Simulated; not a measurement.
# Cl6Br2SbI3, PBE: a self-consistent calculation at fixed positions

Program: an electronic-structure code (development build), plane waves with its own PAW datasets. The cell is strained, with displaced atoms. It was generated, and needn't be a real material.

## Input

Lengths are in Å, energies in eV and positions fractional. Keys for the starting density, mixing and convergence are left out.

```yaml
crystal:
  lattice:
    - [7.211384, 0.045206, -0.09225]
    - [1.170878, 7.18244, 0.071172]
    - [0.857912, 0.227942, 7.578336]
  atoms:
    - { symbol: Cl, position: [0.712897, 0.68771, 0.442687] }
    - { symbol: Cl, position: [0.290521, 0.300881, 0.554556] }
    - { symbol: Cl, position: [0.821142, 0.229576, 0.494198] }
    - { symbol: Cl, position: [0.145426, 0.772789, 0.501769] }
    - { symbol: Br, position: [0.501235, 0.254435, 0.905251] }
    - { symbol: Br, position: [0.505644, 0.748568, 0.09455] }
    - { symbol: Sb, position: [0.995182, 0.489218, 0.50141] }
    - { symbol: I, position: [0.659657, 0.249858, 0.162909] }
    - { symbol: I, position: [0.339204, 0.758488, 0.830731] }
    - { symbol: I, position: [0.998253, 0.990772, 0.995882] }
    - { symbol: Cl, position: [0.112056, 0.462909, 0.211806] }
    - { symbol: Cl, position: [0.892582, 0.523588, 0.805131] }
kpoints:
  mp_grid: { grid: [3, 3, 3], shift: [0.5, 0.5, 0.5] }
magnetization:
  spin_polarized: false
scf:
  occupations: { method: fermi_dirac }
  lower_state_search: "off"
hamiltonian:
  pseudopotentials: { kind: paw }
  xc: pbe
basis:
  ecutwfc: 420
```

## Result

- Free energy: -41070.4288 eV per cell, -3422.5357 eV per atom (its zero depends on the PAW datasets)
- Energy extrapolated to zero smearing: -41070.4266 eV per cell
- Valence electrons: 122
- k-points at the start of the run: 14
- Spin: not polarised

Electrons near each atom are the smooth valence density's integral over a sphere (radii in Å: Cl 1.28, Br 1.40, Sb 1.40, I 1.40). The spheres may overlap, only waves up to 11 Å⁻¹ are summed, and the values aren't ionic charges.

| Atom | Electrons |
|---|---|
| Cl 1 | 6.22 |
| Cl 2 | 6.20 |
| Cl 3 | 6.19 |
| Cl 4 | 6.17 |
| Br 5 | 6.12 |
| Br 6 | 6.05 |
| Sb 7 | 13.23 |
| I 8 | 15.03 |
| I 9 | 14.97 |
| I 10 | 14.96 |
| Cl 11 | 6.25 |
| Cl 12 | 6.20 |

Long-wave Fourier components of the smooth valence density, as its integral over the cell times exp(-iG·r), in electrons:

| h k l | d, Å | Re | Im |
|---|---|---|---|
| 0 0 1 | 7.585 | 6.82 | 0.38 |
| 0 1 0 | 7.169 | -12.1 | -0.70 |
| 1 0 0 | 7.081 | 13.4 | 1.32 |
| 1 1 0 | 5.504 | 16.4 | -0.23 |
| 1 0 1 | 5.431 | 2.49 | 0.40 |
| 0 1 1 | 5.322 | 8.36 | 2.31 |
| 0 1 -1 | 5.106 | 41.5 | 0.19 |
| 1 0 -1 | 4.954 | -31.3 | -0.19 |
| 1 1 1 | 4.691 | 41.7 | 1.42 |
| 1 -1 0 | 4.673 | -24.6 | -1.94 |
| 1 1 -1 | 4.251 | 20.5 | 0.45 |
| 1 -1 1 | 4.040 | 9.68 | -1.14 |
| 1 -1 -1 | 3.920 | 8.58 | 0.04 |
| 0 0 2 | 3.793 | 21.7 | 1.15 |

This state isn't known to be the ground state.
